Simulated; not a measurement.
# Bi2Cl3Cu2S2, r2SCAN: a self-consistent calculation at fixed positions

Program: an electronic-structure code (development build), plane waves with its own PAW datasets. The cell is a crystal's, with a point defect. It was generated, and needn't be a real material.

## Input

Lengths are in Å, energies in eV and positions fractional. Keys for the starting density, mixing and convergence are left out.

```yaml
crystal:
  lattice:
    - [4.07123, -0.044496, 0.005589]
    - [2.107287, -6.505624, 0.030276]
    - [-0.012106, 0.036956, -8.631462]
  atoms:
    - { symbol: Bi, position: [0.304761, 0.401703, 0.756769] }
    - { symbol: Bi, position: [0.722665, 0.601858, 0.24923] }
    - { symbol: Cl, position: [0.341504, 0.290037, 0.443404] }
    - { symbol: Cl, position: [0.662715, 0.703691, 0.93807] }
    - { symbol: Cl, position: [0.637938, 0.71013, 0.573893] }
    - { symbol: Cu, position: [0.011296, 0.995801, 0.49591] }
    - { symbol: Cu, position: [0.013642, 0.987254, 0.983792] }
    - { symbol: S, position: [0.924089, 0.119227, 0.750973] }
    - { symbol: S, position: [0.049157, 0.887525, 0.236547] }
kpoints:
  mp_grid: { grid: [5, 3, 2], shift: [0.5, 0.5, 0.5] }
magnetization:
  spin_polarized: false
scf:
  occupations: { method: fermi_dirac }
hamiltonian:
  pseudopotentials: { kind: paw }
  xc: r2scan
basis:
  ecutwfc: 500
```

## Result

- Free energy: -43150.9042 eV per cell, -4794.5449 eV per atom (its zero depends on the PAW datasets)
- Energy extrapolated to zero smearing: -43150.8482 eV per cell
- Valence electrons: 101
- k-points at the start of the run: 15
- Spin: not polarised

Electrons near each atom are the smooth valence density's integral over a sphere (radii in Å: Bi 1.40, Cl 1.28, Cu 1.40, S 1.32). The spheres may overlap, only waves up to 11 Å⁻¹ are summed, and the values aren't ionic charges.

| Atom | Electrons |
|---|---|
| Bi 1 | 12.56 |
| Bi 2 | 12.55 |
| Cl 3 | 6.18 |
| Cl 4 | 6.20 |
| Cl 5 | 6.17 |
| Cu 6 | 18.28 |
| Cu 7 | 18.45 |
| S 8 | 5.39 |
| S 9 | 5.33 |

Long-wave Fourier components of the smooth valence density, as its integral over the cell times exp(-iG·r), in electrons:

| h k l | d, Å | Re | Im |
|---|---|---|---|
| 0 0 1 | 8.631 | -4.85 | 4.49 |
| 0 1 0 | 6.482 | 17.9 | 7.74 |
| 0 1 -1 | 5.204 | -12.4 | 5.78 |
| 0 1 1 | 5.162 | 13.9 | 6.31 |
| 0 0 2 | 4.316 | 14.2 | 7.14 |
| 1 1 0 | 3.908 | 23.0 | -3.51 |
| 1 0 0 | 3.859 | 25.7 | 2.09 |
| 0 1 -2 | 3.606 | 34.5 | 1.61 |
| 0 1 2 | 3.578 | 42.1 | 6.16 |
| 1 1 -1 | 3.567 | 13.3 | -3.55 |
| 1 1 1 | 3.553 | -8.50 | 0.07 |
| 1 0 1 | 3.523 | 13.6 | 1.43 |
| 1 0 -1 | 3.523 | -8.32 | 4.97 |
| 0 2 0 | 3.241 | 25.7 | 0.93 |

This state isn't known to be the ground state.
